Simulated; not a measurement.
# YbGe2Ru2, r2SCAN: a self-consistent calculation at fixed positions

Program: an electronic-structure code (development build), plane waves with its own PAW datasets. The cell is a known structure type with other elements put in, then strained and with its atoms displaced. It was generated, and needn't be a real material.

## Input

Lengths are in Å, energies in eV and positions fractional. Keys for the starting density, mixing and convergence are left out.

```yaml
crystal:
  lattice:
    - [2.118157, 3.741695, -0.0038]
    - [-2.102979, 3.732932, -0.076192]
    - [0.122454, -0.078122, 7.08092]
  atoms:
    - { symbol: Yb, position: [0.055987, 0.965743, 0.000679] }
    - { symbol: Ge, position: [0.315457, 0.337788, 0.23349] }
    - { symbol: Ge, position: [0.560902, 0.698737, 0.725114] }
    - { symbol: Ru, position: [0.305623, 0.41272, 0.676159] }
    - { symbol: Ru, position: [0.589891, 0.642042, 0.374011] }
kpoints:
  mp_grid: { grid: [5, 5, 3], shift: [0.0, 0.0, 0.5] }
magnetization:
  spin_polarized: false
scf:
  occupations: { method: gaussian, width: 0.0268 }
  lower_state_search: "off"
hamiltonian:
  pseudopotentials: { kind: paw }
  xc: r2scan
basis:
  ecutwfc: 500
```

## Result

- Free energy: -34191.0431 eV per cell, -6838.2086 eV per atom (its zero depends on the PAW datasets)
- Energy extrapolated to zero smearing: -34191.0424 eV per cell
- Valence electrons: 84
- k-points at the start of the run: 38
- Spin: not polarised

Electrons near each atom are the smooth valence density's integral over a sphere (radii in Å: Yb 1.40, Ge 1.40, Ru 1.40). The spheres may overlap, only waves up to 11 Å⁻¹ are summed, and the values aren't ionic charges.

| Atom | Electrons |
|---|---|
| Yb 1 | 22.02 |
| Ge 2 | 13.04 |
| Ge 3 | 13.72 |
| Ru 4 | 15.26 |
| Ru 5 | 14.96 |

Long-wave Fourier components of the smooth valence density, as its integral over the cell times exp(-iG·r), in electrons:

| h k l | d, Å | Re | Im |
|---|---|---|---|
| 0 0 1 | 7.077 | 4.63 | 2.48 |
| 1 1 0 | 3.737 | 10.6 | -4.50 |
| 1 0 0 | 3.682 | -10.6 | -16.8 |
| 0 1 0 | 3.667 | -8.00 | 7.87 |
| 0 0 2 | 3.538 | -9.33 | -3.35 |
| 1 1 -1 | 3.334 | 15.1 | 0.36 |
| 0 1 -1 | 3.311 | 33.0 | -0.71 |
| 1 0 1 | 3.292 | 24.8 | -9.45 |
| 1 1 1 | 3.275 | 18.2 | 5.24 |
| 1 0 -1 | 3.240 | 25.1 | -4.78 |
| 0 1 1 | 3.203 | 17.4 | -3.21 |
| 0 1 -2 | 2.600 | 35.1 | 2.86 |
| 1 1 -2 | 2.598 | 7.69 | -8.88 |
| 1 0 2 | 2.576 | 15.8 | 2.67 |

This state isn't known to be the ground state.
